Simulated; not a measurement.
# Sc4P4O4, PBEsol: a self-consistent calculation at fixed positions

Program: an electronic-structure code (development build), plane waves with its own PAW datasets. The cell is a known structure type with other elements put in, at an estimated volume. It was generated, and needn't be a real material.

## Input

Lengths are in Å, energies in eV and positions fractional. Keys for the starting density, mixing and convergence are left out.

```yaml
crystal:
  lattice:
    - [5.409501, 0.0, 0.0]
    - [0.0, 5.388562, 0.0]
    - [-0.925729, 0.0, 5.415751]
  atoms:
    - { symbol: Sc, position: [0.30785, 0.02654, 0.21255] }
    - { symbol: Sc, position: [0.69215, 0.52654, 0.28745] }
    - { symbol: Sc, position: [0.69215, 0.97346, 0.78745] }
    - { symbol: Sc, position: [0.30785, 0.47346, 0.71255] }
    - { symbol: P, position: [0.45597, 0.7531, 0.48786] }
    - { symbol: P, position: [0.54403, 0.2531, 0.01214] }
    - { symbol: P, position: [0.54403, 0.2469, 0.51214] }
    - { symbol: P, position: [0.45597, 0.7469, 0.98786] }
    - { symbol: O, position: [0.05622, 0.32448, 0.34253] }
    - { symbol: O, position: [0.94378, 0.82448, 0.15747] }
    - { symbol: O, position: [0.94378, 0.67552, 0.65747] }
    - { symbol: O, position: [0.05622, 0.17552, 0.84253] }
kpoints:
  mp_grid: { grid: [4, 4, 4], shift: [0.0, 0.5, 0.0] }
magnetization:
  spin_polarized: false
scf:
  occupations: { method: fermi_dirac }
  lower_state_search: "off"
hamiltonian:
  pseudopotentials: { kind: paw }
  xc: pbesol
basis:
  ecutwfc: 420
```

## Result

- Free energy: -13639.3977 eV per cell, -1136.6165 eV per atom (its zero depends on the PAW datasets)
- Energy extrapolated to zero smearing: -13639.2437 eV per cell
- Valence electrons: 88
- k-points at the start of the run: 20
- Spin: not polarised

Electrons near each atom are the smooth valence density's integral over a sphere (radii in Å: Sc 1.40, P 1.39, O 0.95). The spheres may overlap, only waves up to 11 Å⁻¹ are summed, and the values aren't ionic charges.

| Atom | Electrons |
|---|---|
| Sc 1 | 10.72 |
| Sc 2 | 10.72 |
| Sc 3 | 10.72 |
| Sc 4 | 10.72 |
| P 5 | 5.28 |
| P 6 | 5.28 |
| P 7 | 5.28 |
| P 8 | 5.28 |
| O 9 | 5.42 |
| O 10 | 5.42 |
| O 11 | 5.42 |
| O 12 | 5.42 |

Long-wave Fourier components of the smooth valence density, as its integral over the cell times exp(-iG·r), in electrons:

| h k l | d, Å | Re | Im |
|---|---|---|---|
| 1 0 0 | 5.332 | -5.82 | 0.00 |
| 0 1 1 | 3.820 | 11.7 | 0.00 |
| 0 1 -1 | 3.820 | 11.7 | 0.00 |
| 1 1 0 | 3.790 | -7.98 | 0.00 |
| 1 -1 0 | 3.790 | 7.98 | 0.00 |
| 1 1 -1 | 3.296 | 24.4 | 0.00 |
| 1 -1 -1 | 3.296 | 24.4 | 0.00 |
| 1 1 1 | 2.944 | -18.2 | 0.00 |
| 1 -1 1 | 2.944 | -18.2 | 0.00 |
| 0 0 2 | 2.708 | -21.8 | 0.00 |
| 0 2 0 | 2.694 | 6.72 | 0.00 |
| 2 0 0 | 2.666 | 0.15 | 0.00 |
| 1 0 -2 | 2.598 | 0.88 | 0.00 |
| 0 1 2 | 2.420 | 9.92 | 0.00 |

This state isn't known to be the ground state.
